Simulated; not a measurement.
# SmTe7, r2SCAN: a self-consistent calculation at fixed positions

Program: an electronic-structure code (development build), plane waves with its own PAW datasets. The system is an isolated atom, molecule or cluster in a periodic box.

## Input

Lengths are in Å, energies in eV and positions fractional. Keys for the starting density, mixing and convergence are left out.

```yaml
crystal:
  lattice:
    - [11.908858, 0.0, 0.0]
    - [0.0, 14.81038, 0.0]
    - [0.0, 0.0, 12.033776]
  atoms:
    - { symbol: Sm, position: [0.598395729, 0.52341536, 0.625611172], spin: 5 }
    - { symbol: Te, position: [0.460382814, 0.419691306, 0.423997067] }
    - { symbol: Te, position: [0.349349013, 0.477573528, 0.572171801] }
    - { symbol: Te, position: [0.629313961, 0.520959206, 0.358065233] }
    - { symbol: Te, position: [0.650650987, 0.662854096, 0.442150127] }
    - { symbol: Te, position: [0.522838118, 0.719092435, 0.591126077] }
    - { symbol: Te, position: [0.375364263, 0.623875864, 0.654277454] }
    - { symbol: Te, position: [0.437607358, 0.280907565, 0.345722546] }
kpoints:
  mp_grid: { grid: [1, 1, 1], shift: [0.0, 0.0, 0.0] }
magnetization:
  spin_polarized: true
scf:
  occupations: { method: fermi_dirac }
hamiltonian:
  pseudopotentials: { kind: paw }
  xc: r2scan
basis:
  ecutwfc: 500
```

## Result

- Free energy: -57212.1429 eV per cell, -7151.5179 eV per atom (its zero depends on the PAW datasets)
- Energy extrapolated to zero smearing: -57212.0640 eV per cell
- Valence electrons: 128
- k-points at the start of the run: 1
- Spin: collinear
- Total spin moment of the cell: about 6.0 μB

Electrons near each atom are the smooth valence density's integral over a sphere (radii in Å: Sm 1.40, Te 1.40). The spheres may overlap, only waves up to 11 Å⁻¹ are summed, and the values aren't ionic charges. The spin moments are the program's own, from other spheres that don't overlap.

| Atom | Electrons | Spin moment, μB |
|---|---|---|
| Sm 1 | 13.91 | 5.91 |
| Te 2 | 14.71 | -0.04 |
| Te 3 | 14.57 | 0.00 |
| Te 4 | 14.44 | 0.00 |
| Te 5 | 14.49 | -0.01 |
| Te 6 | 14.48 | -0.01 |
| Te 7 | 14.54 | 0.01 |
| Te 8 | 14.38 | 0.00 |

Long-wave Fourier components of the smooth valence density, as its integral over the cell times exp(-iG·r), in electrons:

| h k l | d, Å | Re | Im |
|---|---|---|---|
| 0 1 0 | 14.810 | -84.8 | 18.8 |
| 0 0 1 | 12.034 | -92.6 | 0.94 |
| 1 0 0 | 11.909 | -96.1 | 1.34 |
| 0 1 1 | 9.339 | 35.1 | -20.5 |
| 0 1 -1 | 9.339 | 88.7 | -12.2 |
| 1 1 0 | 9.281 | 44.0 | -12.5 |
| 1 -1 0 | 9.281 | 77.9 | 8.86 |
| 1 0 1 | 8.465 | 82.5 | -2.29 |
| 1 0 -1 | 8.465 | 55.9 | -2.76 |
| 0 2 0 | 7.405 | 15.4 | -19.0 |
| 1 1 1 | 7.349 | -18.3 | 25.6 |
| 1 1 -1 | 7.349 | -40.9 | -4.85 |
| 1 -1 1 | 7.349 | -97.1 | -20.5 |
| 1 -1 -1 | 7.349 | -21.3 | 1.22 |

This state isn't known to be the ground state.
